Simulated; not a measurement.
# WRb, HSE06: a self-consistent calculation at fixed positions

Program: an electronic-structure code (development build), plane waves with its own PAW datasets. The system is an isolated atom, molecule or cluster in a periodic box.

## Input

Lengths are in Å, energies in eV and positions fractional. Keys for the starting density, mixing and convergence are left out.

```yaml
crystal:
  lattice:
    - [14.640841, 0.0, 0.0]
    - [0.0, 12.819683, 0.0]
    - [0.0, 0.0, 12.642868]
  atoms:
    - { symbol: W, position: [0.636328417, 0.584344405, 0.41782792], spin: 4.0 }
    - { symbol: Rb, position: [0.363671583, 0.415655595, 0.58217208], spin: 1.0 }
kpoints:
  mp_grid: { grid: [1, 1, 1], shift: [0, 0, 0] }
magnetization:
  spin_polarized: true
scf:
  occupations: { method: fermi_dirac, width: 0.0473 }
hamiltonian:
  pseudopotentials: { kind: paw }
  xc: hse06
basis:
  ecutwfc: 420
```

## Result

- Free energy: -13647.4666 eV per cell, -6823.7333 eV per atom (its zero depends on the PAW datasets)
- Energy extrapolated to zero smearing: -13647.4665 eV per cell
- Valence electrons: 23
- k-points at the start of the run: 1
- Spin: collinear
- Total spin moment of the cell: about 5.0 μB

Electrons near each atom are the smooth valence density's integral over a sphere (radii in Å: W 1.40, Rb 1.40). The spheres may overlap, only waves up to 11 Å⁻¹ are summed, and the values aren't ionic charges. The spin moments are the program's own, from other spheres that don't overlap.

| Atom | Electrons | Spin moment, μB |
|---|---|---|
| W 1 | 12.08 | 5.30 |
| Rb 2 | 7.42 | -0.22 |

Long-wave Fourier components of the smooth valence density, as its integral over the cell times exp(-iG·r), in electrons:

| h k l | d, Å | Re | Im |
|---|---|---|---|
| 1 0 0 | 14.641 | -14.6 | 4.19 |
| 0 1 0 | 12.820 | -18.9 | 2.78 |
| 0 0 1 | 12.643 | -19.0 | -2.72 |
| 1 1 0 | 9.645 | 4.03 | -5.27 |
| 1 -1 0 | 9.645 | 20.0 | -1.71 |
| 1 0 1 | 9.569 | 19.9 | -1.77 |
| 1 0 -1 | 9.569 | 4.31 | -5.25 |
| 0 1 1 | 9.002 | 20.9 | -0.07 |
| 0 1 -1 | 9.002 | 10.6 | -4.59 |
| 1 1 1 | 7.668 | -13.1 | 3.93 |
| 1 1 -1 | 7.668 | 6.36 | 4.90 |
| 1 -1 1 | 7.668 | -19.8 | -0.97 |
| 1 -1 -1 | 7.668 | -13.5 | 3.83 |
| 2 0 0 | 7.320 | -2.66 | -5.05 |

This state isn't known to be the ground state.
